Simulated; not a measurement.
# Sr4Ru2O8, r2SCAN: a self-consistent calculation at fixed positions

Program: an electronic-structure code (development build), plane waves with its own PAW datasets. The cell is strained, with displaced atoms. It was generated, and needn't be a real material.

## Input

Lengths are in Å, energies in eV and positions fractional. Keys for the starting density, mixing and convergence are left out.

```yaml
crystal:
  lattice:
    - [0.00972, 7.751108, -0.152919]
    - [3.926574, 0.00486, 0.058393]
    - [1.864767, -1.809528, -6.435565]
  atoms:
    - { symbol: Sr, position: [0.318322, 0.338905, 0.261043] }
    - { symbol: Sr, position: [0.796168, 0.398632, 0.297194] }
    - { symbol: Sr, position: [0.186403, 0.613672, 0.698446] }
    - { symbol: Sr, position: [0.654853, 0.612067, 0.711965] }
    - { symbol: Ru, position: [0.98503, 0.005738, 0.990647] }
    - { symbol: Ru, position: [0.4919, 0.94429, 0.011963] }
    - { symbol: O, position: [0.24077, 0.005231, 0.005378] }
    - { symbol: O, position: [0.748589, 0.000253, 0.007277] }
    - { symbol: O, position: [0.010395, 0.508675, 0.046763] }
    - { symbol: O, position: [0.508529, 0.498663, 0.019611] }
    - { symbol: O, position: [0.888933, 0.180118, 0.628509] }
    - { symbol: O, position: [0.424941, 0.170564, 0.659984] }
    - { symbol: O, position: [0.580597, 0.759074, 0.367548] }
    - { symbol: O, position: [0.054322, 0.860423, 0.333587] }
kpoints:
  mp_grid: { grid: [3, 5, 3], shift: [0.0, 0.0, 0.0] }
magnetization:
  spin_polarized: false
scf:
  occupations: { method: gaussian, width: 0.0348 }
  lower_state_search: "off"
hamiltonian:
  pseudopotentials: { kind: paw }
  xc: r2scan
basis:
  ecutwfc: 500
```

## Result

- Free energy: -30558.5172 eV per cell, -2182.7512 eV per atom (its zero depends on the PAW datasets)
- Energy extrapolated to zero smearing: -30558.5107 eV per cell
- Valence electrons: 120
- k-points at the start of the run: 23
- Spin: not polarised

Electrons near each atom are the smooth valence density's integral over a sphere (radii in Å: Sr 1.40, Ru 1.40, O 0.95). The spheres may overlap, only waves up to 11 Å⁻¹ are summed, and the values aren't ionic charges.

| Atom | Electrons |
|---|---|
| Sr 1 | 8.13 |
| Sr 2 | 8.23 |
| Sr 3 | 8.03 |
| Sr 4 | 8.15 |
| Ru 5 | 15.59 |
| Ru 6 | 15.79 |
| O 7 | 5.78 |
| O 8 | 5.77 |
| O 9 | 5.74 |
| O 10 | 5.88 |
| O 11 | 5.59 |
| O 12 | 5.60 |
| O 13 | 5.64 |
| O 14 | 5.58 |

Long-wave Fourier components of the smooth valence density, as the integral over the cell of the density times exp(-iG·r), in electrons:

| h k l | d, Å | Re | Im |
|---|---|---|---|
| 1 0 0 | 7.505 | -2.63 | 2.24 |
| 0 0 1 | 6.497 | 29.0 | -3.62 |
| 1 0 -1 | 5.665 | -0.32 | -0.92 |
| 1 0 1 | 4.396 | 0.38 | -3.87 |
| 0 1 0 | 3.789 | 13.2 | 2.53 |
| 2 0 0 | 3.752 | 17.8 | 1.00 |
| 0 1 1 | 3.727 | 20.3 | 4.19 |
| 2 0 -1 | 3.673 | 15.8 | 3.11 |
| 1 1 0 | 3.479 | 2.85 | -5.05 |
| 1 -1 -1 | 3.445 | 3.80 | 6.02 |
| 1 0 -2 | 3.298 | 4.32 | 0.43 |
| 1 -1 0 | 3.293 | 4.45 | 2.22 |
| 0 0 2 | 3.248 | 14.8 | -6.82 |
| 1 1 1 | 3.240 | -2.79 | 1.47 |

This state isn't known to be the ground state.
